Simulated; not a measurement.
# RbRh3Zn4, PBE: a self-consistent calculation at fixed positions

Program: an electronic-structure code (development build), plane waves with its own PAW datasets. The cell is a known structure type with other elements put in, then strained and with its atoms displaced. It was generated, and needn't be a real material.

## Input

Lengths are in Å, energies in eV and positions fractional. Keys for the starting density, mixing and convergence are left out.

```yaml
crystal:
  lattice:
    - [3.897373, -0.02637, -0.001696]
    - [-0.02637, 3.922866, 0.008897]
    - [-0.004289, 0.022502, 9.814984]
  atoms:
    - { symbol: Rb, position: [0.998654, 0.991969, 0.477138] }
    - { symbol: Rh, position: [0.476191, 0.453807, 0.283539] }
    - { symbol: Rh, position: [0.470251, 0.508469, 0.719122] }
    - { symbol: Rh, position: [0.041366, 0.962744, 0.002942] }
    - { symbol: Zn, position: [0.992891, 0.525413, 0.14023] }
    - { symbol: Zn, position: [0.50848, 0.035688, 0.15535] }
    - { symbol: Zn, position: [0.017067, 0.509876, 0.866294] }
    - { symbol: Zn, position: [0.491061, 0.005274, 0.836938] }
kpoints:
  mp_grid: { grid: [5, 5, 2], shift: [0.5, 0.0, 0.0] }
magnetization:
  spin_polarized: false
scf:
  occupations: { method: fermi_dirac }
  lower_state_search: "off"
hamiltonian:
  pseudopotentials: { kind: paw }
  xc: pbe
basis:
  ecutwfc: 420
```

## Result

- Free energy: -35748.2144 eV per cell, -4468.5268 eV per atom (its zero depends on the PAW datasets)
- Energy extrapolated to zero smearing: -35748.1541 eV per cell
- Valence electrons: 108
- k-points at the start of the run: 26
- Spin: not polarised

Electrons near each atom are the smooth valence density's integral over a sphere (radii in Å: Rb 1.40, Rh 1.40, Zn 1.40). The spheres may overlap, only waves up to 11 Å⁻¹ are summed, and the values aren't ionic charges.

| Atom | Electrons |
|---|---|
| Rb 1 | 7.50 |
| Rh 2 | 16.51 |
| Rh 3 | 16.40 |
| Rh 4 | 16.74 |
| Zn 5 | 11.88 |
| Zn 6 | 12.04 |
| Zn 7 | 11.86 |
| Zn 8 | 11.81 |

Long-wave Fourier components of the smooth valence density, as its integral over the cell times exp(-iG·r), in electrons:

| h k l | d, Å | Re | Im |
|---|---|---|---|
| 0 0 1 | 9.815 | 29.1 | -1.43 |
| 0 0 2 | 4.907 | -17.5 | 1.45 |
| 0 1 0 | 3.923 | -7.32 | -0.07 |
| 1 0 0 | 3.897 | -7.49 | -8.20 |
| 0 1 1 | 3.648 | 4.79 | 2.40 |
| 0 1 -1 | 3.637 | 14.3 | 4.16 |
| 1 0 -1 | 3.623 | 11.4 | -1.38 |
| 1 0 1 | 3.621 | 16.0 | -4.22 |
| 0 0 3 | 3.272 | -12.0 | -3.24 |
| 0 1 2 | 3.071 | 30.8 | 5.96 |
| 0 1 -2 | 3.057 | 29.0 | 5.35 |
| 1 0 -2 | 3.053 | 37.0 | -0.15 |
| 1 0 2 | 3.051 | 40.8 | 1.51 |
| 1 -1 0 | 2.784 | 0.46 | -7.39 |

This state isn't known to be the ground state.
